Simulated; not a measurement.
# Tm2Hg2, r2SCAN: a self-consistent calculation at fixed positions

Program: an electronic-structure code (development build), plane waves with its own PAW datasets. The cell is a known structure type with other elements put in, at an estimated volume. It was generated, and needn't be a real material.

## Input

Lengths are in Å, energies in eV and positions fractional. Keys for the starting density, mixing and convergence are left out.

```yaml
crystal:
  lattice:
    - [0.0, 2.90590611, 2.90590611]
    - [5.81181221, 0.0, 5.81181221]
    - [2.90590611, 2.90590611, 0.0]
  atoms:
    - { symbol: Tm, position: [0.0, 0.0, 0.0], spin: 2.0 }
    - { symbol: Tm, position: [0.0, 0.5, 0.0], spin: 2.0 }
    - { symbol: Hg, position: [0.5, 0.25, 0.5], spin: 0.0 }
    - { symbol: Hg, position: [0.5, 0.75, 0.5], spin: 0.0 }
kpoints:
  mp_grid: { grid: [5, 3, 5], shift: [0.5, 0.5, 0.5] }
magnetization:
  spin_polarized: true
scf:
  occupations: { method: gaussian, width: 0.0725 }
hamiltonian:
  pseudopotentials: { kind: paw }
  xc: r2scan
basis:
  ecutwfc: 500
```

## Result

- Free energy: -53502.4417 eV per cell, -13375.6104 eV per atom (its zero depends on the PAW datasets)
- Energy extrapolated to zero smearing: -53502.4246 eV per cell
- Valence electrons: 86
- k-points at the start of the run: 24
- Spin: collinear
- Total spin moment of the cell: about 3.0 μB

Electrons near each atom are the smooth valence density's integral over a sphere (radii in Å: Tm 1.40, Hg 1.40). The spheres may overlap, only waves up to 11 Å⁻¹ are summed, and the values aren't ionic charges. The spin moments are the program's own, from other spheres that don't overlap.

| Atom | Electrons | Spin moment, μB |
|---|---|---|
| Tm 1 | 20.79 | 1.49 |
| Tm 2 | 20.79 | 1.49 |
| Hg 3 | 18.79 | 0.00 |
| Hg 4 | 18.79 | 0.00 |

Long-wave Fourier components of the smooth valence density, as the integral over the cell of the density times exp(-iG·r), in electrons:

| h k l | d, Å | Re | Im |
|---|---|---|---|
| 0 0 1 | 3.356 | 6.06 | 0.00 |
| 1 0 0 | 3.356 | 6.06 | 0.00 |
| 1 2 1 | 3.356 | 6.10 | 0.00 |
| 0 2 0 | 3.356 | 6.11 | 0.00 |
| 0 2 1 | 2.906 | 55.0 | 0.00 |
| 1 0 1 | 2.906 | 55.0 | 0.00 |
| 1 2 0 | 2.906 | 55.0 | 0.00 |
| 1 0 -1 | 2.055 | 40.0 | 0.00 |
| 1 2 2 | 2.055 | 40.0 | 0.00 |
| 2 2 1 | 2.055 | 40.0 | 0.00 |
| 1 4 1 | 2.055 | 40.0 | 0.00 |
| 0 2 -1 | 2.055 | 40.0 | 0.00 |
| 1 -2 0 | 2.055 | 40.0 | 0.00 |
| 0 2 2 | 1.752 | 8.01 | 0.00 |

This state isn't known to be the ground state. An open f shell has many self-consistent states, and a run often ends in a higher one.
